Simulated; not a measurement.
# Rh4C8Ce4, PBE: a self-consistent calculation at fixed positions

Program: an electronic-structure code (development build), plane waves with its own PAW datasets. The cell matches entry 4002638 of the Crystallography Open Database, at 0.983 times its volume per atom.

## Input

Lengths are in Å, energies in eV and positions fractional. Keys for the starting density, mixing and convergence are left out.

```yaml
crystal:
  lattice:
    - [3.901968, 0.0, 0.0]
    - [0.0, 3.901968, 0.0]
    - [0.0, 0.0, 15.172387]
  atoms:
    - { symbol: Rh, position: [0.148, 0.1533, 0.594] }
    - { symbol: Rh, position: [0.8467, 0.148, 0.344] }
    - { symbol: Rh, position: [0.852, 0.8467, 0.094] }
    - { symbol: Rh, position: [0.1533, 0.852, 0.844] }
    - { symbol: C, position: [0.145, 0.165, 0.4605] }
    - { symbol: C, position: [0.835, 0.145, 0.2105] }
    - { symbol: C, position: [0.855, 0.835, 0.9605] }
    - { symbol: C, position: [0.165, 0.855, 0.7105] }
    - { symbol: C, position: [0.15, 0.647, 0.637] }
    - { symbol: C, position: [0.353, 0.15, 0.387] }
    - { symbol: C, position: [0.85, 0.353, 0.137] }
    - { symbol: C, position: [0.647, 0.85, 0.887] }
    - { symbol: Ce, position: [0.3485, 0.3517, 0.0] }
    - { symbol: Ce, position: [0.6483, 0.3485, 0.75] }
    - { symbol: Ce, position: [0.6515, 0.6483, 0.5] }
    - { symbol: Ce, position: [0.3517, 0.6515, 0.25] }
kpoints:
  mp_grid: { grid: [5, 5, 2], shift: [0.0, 0.0, 0.0] }
magnetization:
  spin_polarized: false
scf:
  occupations: { method: fermi_dirac }
  lower_state_search: "off"
hamiltonian:
  pseudopotentials: { kind: paw }
  xc: pbe
basis:
  ecutwfc: 420
```

## Result

- Free energy: -53926.2065 eV per cell, -3370.3879 eV per atom (its zero depends on the PAW datasets)
- Energy extrapolated to zero smearing: -53925.7762 eV per cell
- Valence electrons: 148
- k-points at the start of the run: 14
- Spin: not polarised

Electrons near each atom are the smooth valence density's integral over a sphere (radii in Å: Rh 1.40, C 1.06, Ce 1.40). The spheres may overlap, only waves up to 11 Å⁻¹ are summed, and the values aren't ionic charges.

| Atom | Electrons |
|---|---|
| Rh 1 | 16.81 |
| Rh 2 | 16.81 |
| Rh 3 | 16.81 |
| Rh 4 | 16.81 |
| C 5 | 4.23 |
| C 6 | 4.23 |
| C 7 | 4.23 |
| C 8 | 4.23 |
| C 9 | 4.23 |
| C 10 | 4.23 |
| C 11 | 4.23 |
| C 12 | 4.23 |
| Ce 13 | 9.34 |
| Ce 14 | 9.34 |
| Ce 15 | 9.34 |
| Ce 16 | 9.34 |

Long-wave Fourier components of the smooth valence density, as the integral over the cell of the density times exp(-iG·r), in electrons:

| h k l | d, Å | Re | Im |
|---|---|---|---|
| 0 1 0 | 3.902 | 20.9 | 0.00 |
| 1 0 0 | 3.902 | 20.9 | 0.00 |
| 0 0 4 | 3.793 | -15.0 | -22.7 |
| 0 1 1 | 3.779 | -6.86 | 22.5 |
| 0 1 -1 | 3.779 | 6.86 | 22.5 |
| 1 0 1 | 3.779 | 22.5 | 6.86 |
| 1 0 -1 | 3.779 | -22.5 | 6.86 |
| 0 1 2 | 3.470 | 0.01 | 6.69 |
| 0 1 -2 | 3.470 | 0.01 | -6.69 |
| 1 0 2 | 3.470 | -0.01 | -6.69 |
| 1 0 -2 | 3.470 | -0.01 | 6.69 |
| 0 1 3 | 3.089 | 1.05 | -21.7 |
| 0 1 -3 | 3.089 | -1.05 | -21.7 |
| 1 0 3 | 3.089 | 21.7 | 1.05 |

This state isn't known to be the ground state. Spin polarisation was switched off, and a magnetic state may lie much lower.
